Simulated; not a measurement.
# VSe4SnCu2, r2SCAN: a self-consistent calculation at fixed positions

Program: an electronic-structure code (development build), plane waves with its own PAW datasets. The cell is a known structure type with other elements put in, at an estimated volume. It was generated, and needn't be a real material.

## Input

Lengths are in Å, energies in eV and positions fractional. Keys for the starting density, mixing and convergence are left out.

```yaml
crystal:
  lattice:
    - [0.0, 5.71039259, 0.0]
    - [5.71039259, 0.0, 0.0]
    - [2.85519579, 2.85519579, -5.70001504]
  atoms:
    - { symbol: V, position: [0.0, 0.0, 0.0] }
    - { symbol: Se, position: [0.3702, 0.3702, 0.7384] }
    - { symbol: Se, position: [0.6298, 0.1086, 0.2616] }
    - { symbol: Se, position: [0.8914, 0.8914, 0.7384] }
    - { symbol: Se, position: [0.1086, 0.6298, 0.2616] }
    - { symbol: Sn, position: [0.5, 0.5, 0.0] }
    - { symbol: Cu, position: [0.75, 0.25, 0.5] }
    - { symbol: Cu, position: [0.25, 0.75, 0.5] }
kpoints:
  mp_grid: { grid: [4, 4, 3], shift: [0.5, 0.5, 0.5] }
magnetization:
  spin_polarized: false
scf:
  occupations: { method: fermi_dirac, width: 0.0739 }
  lower_state_search: "off"
hamiltonian:
  pseudopotentials: { kind: paw }
  xc: r2scan
basis:
  ecutwfc: 500
```

## Result

- Free energy: -44133.0760 eV per cell, -5516.6345 eV per atom (its zero depends on the PAW datasets)
- Energy extrapolated to zero smearing: -44133.0250 eV per cell
- Valence electrons: 129
- k-points at the start of the run: 16
- Spin: not polarised

Electrons near each atom are the smooth valence density's integral over a sphere (radii in Å: V 1.40, Se 1.40, Sn 1.40, Cu 1.40). The spheres may overlap, only waves up to 11 Å⁻¹ are summed, and the values aren't ionic charges.

| Atom | Electrons |
|---|---|
| V 1 | 12.12 |
| Se 2 | 15.20 |
| Se 3 | 15.20 |
| Se 4 | 15.20 |
| Se 5 | 15.20 |
| Sn 6 | 12.32 |
| Cu 7 | 18.54 |
| Cu 8 | 18.54 |

Long-wave Fourier components of the smooth valence density, as its integral over the cell times exp(-iG·r), in electrons:

| h k l | d, Å | Re | Im |
|---|---|---|---|
| 0 0 1 | 5.700 | -16.3 | 0.00 |
| 0 1 0 | 5.106 | 2.21 | 0.00 |
| 0 1 1 | 5.106 | 2.21 | 0.00 |
| 1 0 0 | 5.106 | 2.21 | 0.00 |
| 1 0 1 | 5.106 | 2.21 | 0.00 |
| 1 1 1 | 4.038 | -12.4 | 0.00 |
| 1 -1 0 | 4.038 | -12.4 | 0.00 |
| 1 -1 1 | 3.295 | 47.9 | 45.9 |
| 1 -1 -1 | 3.295 | 47.9 | -45.9 |
| 1 1 0 | 3.295 | 47.9 | 45.9 |
| 1 1 2 | 3.295 | 47.9 | -45.9 |
| 0 1 2 | 3.164 | -2.21 | 0.00 |
| 0 1 -1 | 3.164 | -2.21 | 0.00 |
| 1 0 2 | 3.164 | -2.21 | 0.00 |

This state isn't known to be the ground state.
